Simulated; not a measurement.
# Sn6Sr2, a composed functional: a self-consistent calculation at fixed positions

Program: an electronic-structure code (development build), plane waves with its own PAW datasets. The cell is a known structure type with other elements put in, at an estimated volume. It was generated, and needn't be a real material.

## Input

Lengths are in Å, energies in eV and positions fractional. Keys for the starting density, mixing and convergence are left out.

```yaml
crystal:
  lattice:
    - [4.958906, 3.928743, 0.0]
    - [4.958906, -3.928743, 0.0]
    - [2.441265, 0.0, -5.627946]
  atoms:
    - { symbol: Sn, position: [0.0105, 0.0105, 0.6906] }
    - { symbol: Sn, position: [0.9895, 0.9895, 0.3094] }
    - { symbol: Sr, position: [0.3382, 0.3382, 0.8523] }
    - { symbol: Sr, position: [0.6618, 0.6618, 0.1477] }
    - { symbol: Sn, position: [0.3964, 0.8844, 0.6795] }
    - { symbol: Sn, position: [0.1156, 0.6036, 0.3205] }
    - { symbol: Sn, position: [0.6036, 0.1156, 0.3205] }
    - { symbol: Sn, position: [0.8844, 0.3964, 0.6795] }
kpoints:
  mp_grid: { grid: [2, 2, 2], shift: [0, 0, 0] }
magnetization:
  spin_polarized: false
scf:
  occupations: { method: gaussian, width: 0.0442 }
hamiltonian:
  pseudopotentials: { kind: paw }
  xc: { exchange: pbe, correlation: pbe, exx: { coeff: 0.214 } }
basis:
  ecutwfc: 420
```

## Result

The hybrid ran on the mesh above. Its free energy and density were then corrected to a 3×3×3 mesh, by adding the change that a PBE run showed between the two meshes.

- Free energy: -43248.8689 eV per cell, -5406.1086 eV per atom (its zero depends on the PAW datasets)
- Valence electrons: 104
- k-points at the start of the run: 6
- Spin: not polarised

Electrons near each atom are the smooth valence density's integral over a sphere (radii in Å: Sn 1.40, Sr 1.40). The spheres may overlap, only waves up to 11 Å⁻¹ are summed, and the values aren't ionic charges.

| Atom | Electrons |
|---|---|
| Sn 1 | 12.87 |
| Sn 2 | 12.87 |
| Sr 3 | 8.05 |
| Sr 4 | 8.05 |
| Sn 5 | 12.68 |
| Sn 6 | 12.68 |
| Sn 7 | 12.68 |
| Sn 8 | 12.68 |

Long-wave Fourier components of the smooth valence density, as the integral over the cell of the density times exp(-iG·r), in electrons:

| h k l | d, Å | Re | Im |
|---|---|---|---|
| 0 1 0 | 5.947 | 14.4 | 0.00 |
| 1 0 0 | 5.947 | 14.4 | 0.00 |
| 0 0 1 | 5.628 | -19.5 | 0.00 |
| 0 1 1 | 4.751 | -2.39 | 0.00 |
| 1 0 1 | 4.751 | -2.39 | 0.00 |
| 1 1 0 | 4.549 | 7.05 | 0.00 |
| 1 1 1 | 4.527 | 23.5 | 0.00 |
| 1 -1 0 | 3.929 | -7.77 | 0.00 |
| 1 0 -1 | 3.642 | -17.9 | 0.00 |
| 0 1 -1 | 3.642 | -17.9 | 0.00 |
| 1 -1 1 | 3.221 | 14.5 | 0.00 |
| 1 -1 -1 | 3.221 | 14.5 | 0.00 |
| 1 2 1 | 3.017 | 2.18 | 0.00 |
| 2 1 1 | 3.017 | 2.18 | 0.00 |

This state isn't known to be the ground state.
